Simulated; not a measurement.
# H4Ba2Ga4, PBE: a self-consistent calculation at fixed positions

Program: an electronic-structure code (development build), plane waves with its own PAW datasets. The cell is strained, with displaced atoms. It was generated, and needn't be a real material.

## Input

Lengths are in Å, energies in eV and positions fractional. Keys for the starting density, mixing and convergence are left out.

```yaml
crystal:
  lattice:
    - [2.279414, 3.894172, -4.950902]
    - [-2.24377, 3.862816, -0.008628]
    - [2.268961, 3.866583, 4.923984]
  atoms:
    - { symbol: H, position: [0.122402, 0.361573, 0.208619] }
    - { symbol: H, position: [0.600255, 0.340225, 0.709793] }
    - { symbol: H, position: [0.408797, 0.669408, 0.261399] }
    - { symbol: H, position: [0.874601, 0.689264, 0.775211] }
    - { symbol: Ba, position: [0.9958, 0.020633, 0.987706] }
    - { symbol: Ba, position: [0.531679, 0.95509, 0.519877] }
    - { symbol: Ga, position: [0.434579, 0.40312, 0.885659] }
    - { symbol: Ga, position: [0.941026, 0.319944, 0.420973] }
    - { symbol: Ga, position: [0.048129, 0.683667, 0.592289] }
    - { symbol: Ga, position: [0.550019, 0.695272, 0.081054] }
kpoints:
  mp_grid: { grid: [3, 5, 3], shift: [0.5, 0.5, 0.5] }
magnetization:
  spin_polarized: false
scf:
  occupations: { method: fermi_dirac }
  lower_state_search: "off"
hamiltonian:
  pseudopotentials: { kind: paw }
  xc: pbe
basis:
  ecutwfc: 420
```

## Result

- Free energy: -27098.2648 eV per cell, -2709.8265 eV per atom (its zero depends on the PAW datasets)
- Energy extrapolated to zero smearing: -27098.2484 eV per cell
- Valence electrons: 76
- k-points at the start of the run: 23
- Spin: not polarised

Electrons near each atom are the smooth valence density's integral over a sphere (radii in Å: H 0.66, Ba 1.40, Ga 1.40). The spheres may overlap, only waves up to 11 Å⁻¹ are summed, and the values aren't ionic charges.

| Atom | Electrons |
|---|---|
| H 1 | 0.62 |
| H 2 | 0.69 |
| H 3 | 0.69 |
| H 4 | 0.68 |
| Ba 5 | 7.38 |
| Ba 6 | 7.41 |
| Ga 7 | 12.17 |
| Ga 8 | 12.04 |
| Ga 9 | 12.16 |
| Ga 10 | 12.19 |

Long-wave Fourier components of the smooth valence density, as its integral over the cell times exp(-iG·r), in electrons:

| h k l | d, Å | Re | Im |
|---|---|---|---|
| 1 0 0 | 6.150 | 0.14 | 1.43 |
| 0 0 1 | 6.122 | -0.89 | 4.31 |
| 1 0 -1 | 4.937 | -28.0 | -1.44 |
| 1 1 0 | 4.076 | 3.71 | -2.44 |
| 0 1 1 | 4.064 | -3.09 | -0.55 |
| 1 0 1 | 3.916 | -16.4 | -2.86 |
| 0 1 0 | 3.889 | -12.3 | 4.83 |
| 1 1 1 | 3.872 | -7.00 | 0.90 |
| 2 0 0 | 3.075 | 35.5 | 1.10 |
| 0 0 2 | 3.061 | 19.0 | -0.18 |
| 1 1 -1 | 3.057 | 31.6 | -4.48 |
| 2 1 0 | 3.055 | 10.1 | -0.39 |
| 1 -1 -1 | 3.054 | 15.2 | 1.18 |
| 2 0 -1 | 3.039 | 0.29 | -1.15 |

This state isn't known to be the ground state.
